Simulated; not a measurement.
# Lu4Ge4Rh4, PBE: a self-consistent calculation at fixed positions

Program: an electronic-structure code (development build), plane waves with its own PAW datasets. The cell is disordered. It was generated, and needn't be a real material.

## Input

Lengths are in Å, energies in eV and positions fractional. Keys for the starting density, mixing and convergence are left out.

```yaml
crystal:
  lattice:
    - [5.683146, 0.384617, -0.386842]
    - [-0.208766, 6.475273, -0.178722]
    - [-0.366829, 0.237274, 5.967561]
  atoms:
    - { symbol: Lu, position: [0.151609, 0.321146, 0.679568] }
    - { symbol: Lu, position: [0.619416, 0.18759, 0.042859] }
    - { symbol: Lu, position: [0.911398, 0.957313, 0.436008] }
    - { symbol: Lu, position: [0.008496, 0.486982, 0.198445] }
    - { symbol: Ge, position: [0.41399, 0.557176, 0.965539] }
    - { symbol: Ge, position: [0.728241, 0.477767, 0.754264] }
    - { symbol: Ge, position: [0.526582, 0.365116, 0.42563] }
    - { symbol: Ge, position: [0.706178, 0.784916, 0.016389] }
    - { symbol: Rh, position: [0.417454, 0.764762, 0.296467] }
    - { symbol: Rh, position: [0.151489, 0.088986, 0.081754] }
    - { symbol: Rh, position: [0.067645, 0.768216, 0.850662] }
    - { symbol: Rh, position: [0.487913, 0.004991, 0.626898] }
kpoints:
  mp_grid: { grid: [3, 3, 3], shift: [0.0, 0.5, 0.0] }
magnetization:
  spin_polarized: false
scf:
  occupations: { method: gaussian, width: 0.1286 }
  lower_state_search: "off"
hamiltonian:
  pseudopotentials: { kind: paw }
  xc: pbe
basis:
  ecutwfc: 420
```

## Result

- Free energy: -101721.3598 eV per cell, -8476.7800 eV per atom (its zero depends on the PAW datasets)
- Energy extrapolated to zero smearing: -101721.3305 eV per cell
- Valence electrons: 224
- k-points at the start of the run: 14
- Spin: not polarised

Electrons near each atom are the smooth valence density's integral over a sphere (radii in Å: Lu 1.40, Ge 1.40, Rh 1.40). The spheres may overlap, only waves up to 11 Å⁻¹ are summed, and the values aren't ionic charges.

| Atom | Electrons |
|---|---|
| Lu 1 | 23.13 |
| Lu 2 | 23.30 |
| Lu 3 | 22.95 |
| Lu 4 | 23.09 |
| Ge 5 | 13.71 |
| Ge 6 | 13.39 |
| Ge 7 | 13.18 |
| Ge 8 | 13.57 |
| Rh 9 | 16.36 |
| Rh 10 | 16.30 |
| Rh 11 | 16.43 |
| Rh 12 | 16.24 |

Long-wave Fourier components of the smooth valence density, as the integral over the cell of the density times exp(-iG·r), in electrons:

| h k l | d, Å | Re | Im |
|---|---|---|---|
| 0 1 0 | 6.476 | -0.57 | -9.87 |
| 0 0 1 | 5.935 | 19.6 | -6.23 |
| 1 0 0 | 5.660 | 3.90 | 0.67 |
| 0 1 1 | 4.417 | -4.77 | 0.01 |
| 1 0 -1 | 4.382 | -11.8 | 5.87 |
| 1 1 0 | 4.347 | -7.80 | 12.9 |
| 0 1 -1 | 4.335 | -22.7 | 9.82 |
| 1 -1 0 | 4.181 | 1.03 | 2.70 |
| 1 0 1 | 3.859 | 2.35 | 1.86 |
| 1 1 -1 | 3.657 | -0.02 | 11.9 |
| 1 -1 -1 | 3.602 | -24.7 | -21.5 |
| 1 1 1 | 3.373 | 0.86 | -12.0 |
| 1 -1 1 | 3.260 | -4.16 | 0.45 |
| 0 2 0 | 3.238 | 9.95 | 17.5 |

This state isn't known to be the ground state.
